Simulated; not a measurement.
# CNH4, a composed functional: a self-consistent calculation at fixed positions

Program: an electronic-structure code (development build), plane waves with its own PAW datasets. The system is an isolated atom, molecule or cluster in a periodic box.

## Input

Lengths are in Å, energies in eV and positions fractional. Keys for the starting density, mixing and convergence are left out.

```yaml
crystal:
  lattice:
    - [10.737016, 0.0, 0.0]
    - [0.0, 10.83439, 0.0]
    - [0.0, 0.0, 11.719691]
  atoms:
    - { symbol: C, position: [0.512190993, 0.534720043, 0.454003292], spin: 1.0 }
    - { symbol: "N", position: [0.487198767, 0.456857754, 0.55381964] }
    - { symbol: H, position: [0.527323286, 0.478812523, 0.380236806] }
    - { symbol: H, position: [0.592115479, 0.590978974, 0.467207257] }
    - { symbol: H, position: [0.407884521, 0.409021026, 0.538732249] }
    - { symbol: H, position: [0.47142681, 0.516012765, 0.619763194] }
kpoints:
  mp_grid: { grid: [1, 1, 1], shift: [0, 0, 0] }
magnetization:
  spin_polarized: true
scf:
  occupations: { method: fermi_dirac, width: 0.0379 }
hamiltonian:
  pseudopotentials: { kind: paw }
  xc: { preset: r2scan0, exx: 0.341 }
basis:
  ecutwfc: 500
```

## Result

- Free energy: -698.8543 eV per cell, -116.4757 eV per atom (its zero depends on the PAW datasets)
- Valence electrons: 13
- k-points at the start of the run: 1
- Spin: collinear
- Total spin moment of the cell: about 1.0 μB

Electrons near each atom are the smooth valence density's integral over a sphere (radii in Å: C 1.06, N 1.02, H 0.66). The spheres may overlap, only waves up to 11 Å⁻¹ are summed, and the values aren't ionic charges. The spin moments are the program's own, from other spheres that don't overlap.

| Atom | Electrons | Spin moment, μB |
|---|---|---|
| C 1 | 4.37 | 0.16 |
| N 2 | 5.46 | 0.05 |
| H 3 | 0.91 | 0.00 |
| H 4 | 0.92 | 0.00 |
| H 5 | 0.98 | 0.00 |
| H 6 | 0.97 | 0.00 |

Long-wave Fourier components of the smooth valence density, as its integral over the cell times exp(-iG·r), in electrons:

| h k l | d, Å | Re | Im |
|---|---|---|---|
| 0 0 1 | 11.720 | -11.6 | 0.51 |
| 0 1 0 | 10.834 | -11.9 | -0.51 |
| 1 0 0 | 10.737 | -12.2 | -0.02 |
| 0 1 1 | 7.956 | 11.5 | -0.03 |
| 0 1 -1 | 7.956 | 9.84 | 0.91 |
| 1 0 1 | 7.917 | 11.5 | -0.49 |
| 1 0 -1 | 7.917 | 10.3 | 0.52 |
| 1 1 0 | 7.626 | 10.6 | 0.55 |
| 1 -1 0 | 7.626 | 11.8 | -0.48 |
| 1 1 1 | 6.392 | -10.7 | -0.03 |
| 1 1 -1 | 6.392 | -8.18 | -0.92 |
| 1 -1 1 | 6.392 | -10.3 | 0.90 |
| 1 -1 -1 | 6.392 | -10.7 | -0.06 |
| 0 0 2 | 5.860 | 8.17 | -0.94 |

This state isn't known to be the ground state.
